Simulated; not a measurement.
# NdB6, PBE: a self-consistent calculation at fixed positions

Program: an electronic-structure code (development build), plane waves with its own PAW datasets. The cell is strained, with displaced atoms. It was generated, and needn't be a real material.

## Input

Lengths are in Å, energies in eV and positions fractional. Keys for the starting density, mixing and convergence are left out.

```yaml
crystal:
  lattice:
    - [4.239322, 0.002083, 0.001231]
    - [0.002083, 4.239731, -0.001654]
    - [0.001231, -0.001654, 4.239665]
  atoms:
    - { symbol: Nd, position: [0.028623, 0.984205, 0.98579] }
    - { symbol: B, position: [0.261618, 0.548917, 0.496317] }
    - { symbol: B, position: [0.546769, 0.170792, 0.489512] }
    - { symbol: B, position: [0.822263, 0.544523, 0.483626] }
    - { symbol: B, position: [0.545929, 0.801334, 0.507701] }
    - { symbol: B, position: [0.46385, 0.508585, 0.245938] }
    - { symbol: B, position: [0.521737, 0.475174, 0.790352] }
kpoints:
  mp_grid: { grid: [4, 4, 4], shift: [0.0, 0.0, 0.0] }
magnetization:
  spin_polarized: false
scf:
  occupations: { method: fermi_dirac }
  lower_state_search: "off"
hamiltonian:
  pseudopotentials: { kind: paw }
  xc: pbe
basis:
  ecutwfc: 420
```

## Result

- Free energy: -8265.0899 eV per cell, -1180.7271 eV per atom (its zero depends on the PAW datasets)
- Energy extrapolated to zero smearing: -8264.7850 eV per cell
- Valence electrons: 32
- k-points at the start of the run: 36
- Spin: not polarised

Electrons near each atom are the smooth valence density's integral over a sphere (radii in Å: Nd 1.40, B 1.15). The spheres may overlap, only waves up to 11 Å⁻¹ are summed, and the values aren't ionic charges.

| Atom | Electrons |
|---|---|
| Nd 1 | 11.45 |
| B 2 | 3.92 |
| B 3 | 3.29 |
| B 4 | 3.30 |
| B 5 | 3.93 |
| B 6 | 3.76 |
| B 7 | 3.24 |

Long-wave Fourier components of the smooth valence density, as the integral over the cell of the density times exp(-iG·r), in electrons:

| h k l | d, Å | Re | Im |
|---|---|---|---|
| 0 1 0 | 4.240 | 2.67 | 2.11 |
| 0 0 1 | 4.240 | 1.43 | 0.45 |
| 1 0 0 | 4.239 | 1.74 | -0.88 |
| 1 1 0 | 2.999 | 7.80 | 0.34 |
| 0 1 -1 | 2.999 | 7.54 | -1.27 |
| 1 0 1 | 2.999 | 7.92 | -1.17 |
| 1 0 -1 | 2.997 | 8.54 | -2.37 |
| 0 1 1 | 2.997 | 7.80 | 0.43 |
| 1 -1 0 | 2.996 | 7.35 | -1.27 |
| 1 1 -1 | 2.449 | 5.91 | -1.13 |
| 1 1 1 | 2.448 | 6.44 | -0.34 |
| 1 -1 1 | 2.448 | 6.59 | -1.44 |
| 1 -1 -1 | 2.446 | 5.47 | -2.22 |
| 0 2 0 | 2.120 | 5.13 | -0.10 |

This state isn't known to be the ground state. Spin polarisation was switched off, and a magnetic state may lie much lower.
